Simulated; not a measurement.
# Ge8Li4Ca4, r2SCAN: a self-consistent calculation at fixed positions

Program: an electronic-structure code (development build), plane waves with its own PAW datasets. The cell matches entry 7222879 of the Crystallography Open Database, at 0.988 times its volume per atom.

## Input

Lengths are in Å, energies in eV and positions fractional. Keys for the starting density, mixing and convergence are left out.

```yaml
crystal:
  lattice:
    - [8.037928, 0.0, 0.0]
    - [0.0, 3.914381, 0.0]
    - [0.0, 0.0, 10.727198]
  atoms:
    - { symbol: Ge, position: [0.66, 0.25, 0.677] }
    - { symbol: Ge, position: [0.84, 0.75, 0.177] }
    - { symbol: Ge, position: [0.16, 0.25, 0.823] }
    - { symbol: Ge, position: [0.34, 0.75, 0.323] }
    - { symbol: Li, position: [0.995, 0.25, 0.617] }
    - { symbol: Li, position: [0.505, 0.75, 0.117] }
    - { symbol: Li, position: [0.495, 0.25, 0.883] }
    - { symbol: Li, position: [0.005, 0.75, 0.383] }
    - { symbol: Ge, position: [0.227, 0.25, 0.437] }
    - { symbol: Ge, position: [0.273, 0.75, 0.937] }
    - { symbol: Ge, position: [0.727, 0.25, 0.063] }
    - { symbol: Ge, position: [0.773, 0.75, 0.563] }
    - { symbol: Ca, position: [0.135, 0.25, 0.135] }
    - { symbol: Ca, position: [0.365, 0.75, 0.635] }
    - { symbol: Ca, position: [0.635, 0.25, 0.365] }
    - { symbol: Ca, position: [0.865, 0.75, 0.865] }
kpoints:
  mp_grid: { grid: [3, 5, 2], shift: [0.0, 0.0, 0.0] }
magnetization:
  spin_polarized: false
scf:
  occupations: { method: methfessel_paxton, width: 0.2525 }
  lower_state_search: "off"
hamiltonian:
  pseudopotentials: { kind: paw }
  xc: r2scan
basis:
  ecutwfc: 500
```

## Result

- Free energy: -42539.6416 eV per cell, -2658.7276 eV per atom (its zero depends on the PAW datasets)
- Energy extrapolated to zero smearing: -42539.6358 eV per cell
- Valence electrons: 164
- k-points at the start of the run: 12
- Spin: not polarised

Electrons near each atom are the smooth valence density's integral over a sphere (radii in Å: Ge 1.40, Li 1.40, Ca 1.40). The spheres may overlap, only waves up to 11 Å⁻¹ are summed, and the values aren't ionic charges.

| Atom | Electrons |
|---|---|
| Ge 1 | 13.07 |
| Ge 2 | 13.07 |
| Ge 3 | 13.07 |
| Ge 4 | 13.07 |
| Li 5 | 2.78 |
| Li 6 | 2.78 |
| Li 7 | 2.78 |
| Li 8 | 2.78 |
| Ge 9 | 13.05 |
| Ge 10 | 13.05 |
| Ge 11 | 13.05 |
| Ge 12 | 13.05 |
| Ca 13 | 8.42 |
| Ca 14 | 8.42 |
| Ca 15 | 8.42 |
| Ca 16 | 8.42 |

Long-wave Fourier components of the smooth valence density, as its integral over the cell times exp(-iG·r), in electrons:

| h k l | d, Å | Re | Im |
|---|---|---|---|
| 1 0 1 | 6.433 | 12.5 | 0.00 |
| 1 0 -1 | 6.433 | 12.5 | 0.00 |
| 0 0 2 | 5.364 | 1.68 | 0.00 |
| 1 0 2 | 4.462 | 42.5 | 0.00 |
| 1 0 -2 | 4.462 | -42.5 | 0.00 |
| 2 0 0 | 4.019 | -56.6 | 0.00 |
| 2 0 1 | 3.764 | 10.4 | 0.00 |
| 2 0 -1 | 3.764 | -10.4 | 0.00 |
| 0 1 1 | 3.677 | 8.54 | 0.00 |
| 0 1 -1 | 3.677 | -8.54 | 0.00 |
| 1 1 1 | 3.344 | 10.3 | 0.00 |
| 1 1 -1 | 3.344 | 10.3 | 0.00 |
| 1 -1 1 | 3.344 | -10.3 | 0.00 |
| 1 -1 -1 | 3.344 | -10.3 | 0.00 |

This state isn't known to be the ground state.
